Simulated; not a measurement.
# H2Sn2Ga2Ca2, r2SCAN: a self-consistent calculation at fixed positions

Program: an electronic-structure code (development build), plane waves with its own PAW datasets. The cell is a known structure type with other elements put in, at an estimated volume, with no exact symmetry. It was generated, and needn't be a real material.

## Input

Lengths are in Å, energies in eV and positions fractional. Keys for the starting density, mixing and convergence are left out.

```yaml
crystal:
  lattice:
    - [2.15053453, 3.7978405, -4.89999599]
    - [-2.15242715, 3.76120235, -0.0288432]
    - [2.28247996, 3.79855684, 4.95877786]
  atoms:
    - { symbol: H, position: [0.348829, 0.676281, 0.313871] }
    - { symbol: H, position: [0.853167, 0.675154, 0.817763] }
    - { symbol: Sn, position: [0.447251, 0.32834, 0.896769] }
    - { symbol: Sn, position: [0.948392, 0.336946, 0.393112] }
    - { symbol: Ga, position: [0.025486, 0.659192, 0.639298] }
    - { symbol: Ga, position: [0.53007, 0.662342, 0.153309] }
    - { symbol: Ca, position: [0.001563, 0.996327, 0.000786] }
    - { symbol: Ca, position: [0.502133, 0.999942, 0.510635] }
kpoints:
  mp_grid: { grid: [3, 5, 3], shift: [0.5, 0.0, 0.5] }
magnetization:
  spin_polarized: false
scf:
  occupations: { method: fermi_dirac }
  lower_state_search: "off"
hamiltonian:
  pseudopotentials: { kind: paw }
  xc: r2scan
basis:
  ecutwfc: 500
```

## Result

- Free energy: -23336.6740 eV per cell, -2917.0842 eV per atom (its zero depends on the PAW datasets)
- Energy extrapolated to zero smearing: -23336.6700 eV per cell
- Valence electrons: 76
- k-points at the start of the run: 23
- Spin: not polarised

Electrons near each atom are the smooth valence density's integral over a sphere (radii in Å: H 0.66, Sn 1.40, Ga 1.40, Ca 1.40). The spheres may overlap, only waves up to 11 Å⁻¹ are summed, and the values aren't ionic charges.

| Atom | Electrons |
|---|---|
| H 1 | 0.67 |
| H 2 | 0.66 |
| Sn 3 | 12.41 |
| Sn 4 | 12.45 |
| Ga 5 | 12.24 |
| Ga 6 | 12.25 |
| Ca 7 | 8.36 |
| Ca 8 | 8.36 |

Long-wave Fourier components of the smooth valence density, as its integral over the cell times exp(-iG·r), in electrons:

| h k l | d, Å | Re | Im |
|---|---|---|---|
| 0 0 1 | 6.097 | -0.60 | -0.33 |
| 1 0 0 | 5.961 | 0.10 | 0.27 |
| 1 0 -1 | 4.928 | -20.6 | -7.79 |
| 1 1 0 | 3.986 | -1.07 | 0.13 |
| 0 1 1 | 3.947 | 1.36 | 0.24 |
| 1 0 1 | 3.809 | -7.91 | 2.45 |
| 1 1 1 | 3.779 | -7.02 | -1.82 |
| 0 1 0 | 3.754 | -8.17 | 1.85 |
| 0 0 2 | 3.048 | 9.43 | -1.29 |
| 1 0 -2 | 3.043 | 1.05 | -0.79 |
| 1 1 -1 | 3.020 | 40.8 | 7.74 |
| 2 1 0 | 2.999 | 8.40 | 0.46 |
| 0 1 2 | 2.999 | 39.6 | -8.04 |
| 2 0 -1 | 2.992 | -0.14 | 0.21 |

This state isn't known to be the ground state.
